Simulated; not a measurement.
# LaZn5, PBE: a self-consistent calculation at fixed positions

Program: an electronic-structure code (development build), plane waves with its own PAW datasets. The cell is disordered. It was generated, and needn't be a real material.

## Input

Lengths are in Å, energies in eV and positions fractional. Keys for the starting density, mixing and convergence are left out.

```yaml
crystal:
  lattice:
    - [4.9237, 0.114651, -0.433166]
    - [0.030866, 5.181848, 0.070162]
    - [-0.73998, -0.855101, 4.978955]
  atoms:
    - { symbol: La, position: [0.308113, 0.457462, 0.228185] }
    - { symbol: Zn, position: [0.017647, 0.60501, 0.666777] }
    - { symbol: Zn, position: [0.61903, 0.49401, 0.815688] }
    - { symbol: Zn, position: [0.373864, 0.914753, 0.960535] }
    - { symbol: Zn, position: [0.180376, 0.003008, 0.489642] }
    - { symbol: Zn, position: [0.868442, 0.029408, 0.025742] }
kpoints:
  mp_grid: { grid: [4, 4, 4], shift: [0.5, 0.0, 0.0] }
magnetization:
  spin_polarized: false
scf:
  occupations: { method: fermi_dirac }
  lower_state_search: "off"
hamiltonian:
  pseudopotentials: { kind: paw }
  xc: pbe
basis:
  ecutwfc: 420
```

## Result

- Free energy: -22844.7842 eV per cell, -3807.4640 eV per atom (its zero depends on the PAW datasets)
- Energy extrapolated to zero smearing: -22844.7390 eV per cell
- Valence electrons: 71
- k-points at the start of the run: 32
- Spin: not polarised

Electrons near each atom are the smooth valence density's integral over a sphere (radii in Å: La 1.40, Zn 1.40). The spheres may overlap, only waves up to 11 Å⁻¹ are summed, and the values aren't ionic charges.

| Atom | Electrons |
|---|---|
| La 1 | 8.30 |
| Zn 2 | 11.36 |
| Zn 3 | 11.29 |
| Zn 4 | 11.48 |
| Zn 5 | 11.25 |
| Zn 6 | 11.21 |

Long-wave Fourier components of the smooth valence density, as its integral over the cell times exp(-iG·r), in electrons:

| h k l | d, Å | Re | Im |
|---|---|---|---|
| 0 1 0 | 5.120 | 3.80 | 7.22 |
| 0 0 1 | 4.906 | 9.85 | 11.4 |
| 1 0 0 | 4.807 | 4.26 | -9.79 |
| 1 0 -1 | 3.918 | -3.90 | 10.5 |
| 0 1 -1 | 3.848 | 14.5 | 9.82 |
| 1 -1 0 | 3.520 | 1.65 | -9.89 |
| 1 1 0 | 3.489 | 9.63 | -6.32 |
| 1 1 -1 | 3.300 | 0.36 | 1.84 |
| 0 1 1 | 3.299 | -0.50 | -10.0 |
| 1 0 1 | 3.093 | -17.1 | 10.7 |
| 1 -1 -1 | 2.952 | -14.3 | 18.6 |
| 1 -1 1 | 2.776 | 11.9 | 6.53 |
| 0 2 0 | 2.560 | 30.4 | -1.73 |
| 1 1 1 | 2.535 | 11.1 | -1.34 |

This state isn't known to be the ground state.
